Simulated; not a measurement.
# F6Cr2Ge2, PBE: a self-consistent calculation at fixed positions

Program: an electronic-structure code (development build), plane waves with its own PAW datasets. The cell is a known structure type with other elements put in, at an estimated volume. It was generated, and needn't be a real material.

## Input

Lengths are in Å, energies in eV and positions fractional. Keys for the starting density, mixing and convergence are left out.

```yaml
crystal:
  lattice:
    - [5.341012, 0.0, 0.0]
    - [-2.670506, 4.625454, 0.0]
    - [-2.670506, 1.541818, 5.345428]
  atoms:
    - { symbol: F, position: [0.9112, 0.7188, 0.7446] }
    - { symbol: F, position: [0.2812, 0.4478, 0.7446] }
    - { symbol: F, position: [0.5522, 0.0888, 0.7446] }
    - { symbol: F, position: [0.0888, 0.2812, 0.2554] }
    - { symbol: F, position: [0.7188, 0.5522, 0.2554] }
    - { symbol: F, position: [0.4478, 0.9112, 0.2554] }
    - { symbol: Cr, position: [0.3302, 0.6698, 0.9906] }
    - { symbol: Cr, position: [0.6698, 0.3302, 0.0094] }
    - { symbol: Ge, position: [0.059, 0.941, 0.177] }
    - { symbol: Ge, position: [0.941, 0.059, 0.823] }
kpoints:
  mp_grid: { grid: [4, 4, 4], shift: [0.0, 0.0, 0.5] }
magnetization:
  spin_polarized: false
scf:
  occupations: { method: fermi_dirac }
  lower_state_search: "off"
hamiltonian:
  pseudopotentials: { kind: paw }
  xc: pbe
basis:
  ecutwfc: 420
```

## Result

- Free energy: -20185.6609 eV per cell, -2018.5661 eV per atom (its zero depends on the PAW datasets)
- Energy extrapolated to zero smearing: -20185.5208 eV per cell
- Valence electrons: 98
- k-points at the start of the run: 12
- Spin: not polarised

Electrons near each atom are the smooth valence density's integral over a sphere (radii in Å: F 0.96, Cr 1.40, Ge 1.40). The spheres may overlap, only waves up to 11 Å⁻¹ are summed, and the values aren't ionic charges.

| Atom | Electrons |
|---|---|
| F 1 | 6.69 |
| F 2 | 6.69 |
| F 3 | 6.69 |
| F 4 | 6.69 |
| F 5 | 6.69 |
| F 6 | 6.69 |
| Cr 7 | 13.14 |
| Cr 8 | 13.14 |
| Ge 9 | 13.75 |
| Ge 10 | 13.75 |

Long-wave Fourier components of the smooth valence density, as its integral over the cell times exp(-iG·r), in electrons:

| h k l | d, Å | Re | Im |
|---|---|---|---|
| 0 0 1 | 5.345 | 33.2 | 0.00 |
| 1 0 0 | 4.444 | 6.69 | 0.00 |
| 1 -1 -1 | 4.444 | 6.69 | 0.00 |
| 0 1 0 | 4.444 | 6.69 | 0.00 |
| 1 -1 0 | 4.007 | 3.25 | 0.00 |
| 0 1 1 | 4.007 | 3.25 | 0.00 |
| 1 0 -1 | 4.007 | 3.25 | 0.00 |
| 1 0 1 | 3.030 | -4.72 | 0.00 |
| 1 -1 -2 | 3.030 | -4.72 | 0.00 |
| 0 1 -1 | 3.030 | -4.72 | 0.00 |
| 0 0 2 | 2.673 | -23.4 | 0.00 |
| 2 -1 -1 | 2.671 | 20.5 | 0.00 |
| 1 1 0 | 2.671 | 20.5 | 0.00 |
| 1 -2 -1 | 2.671 | 20.5 | 0.00 |

This state isn't known to be the ground state.
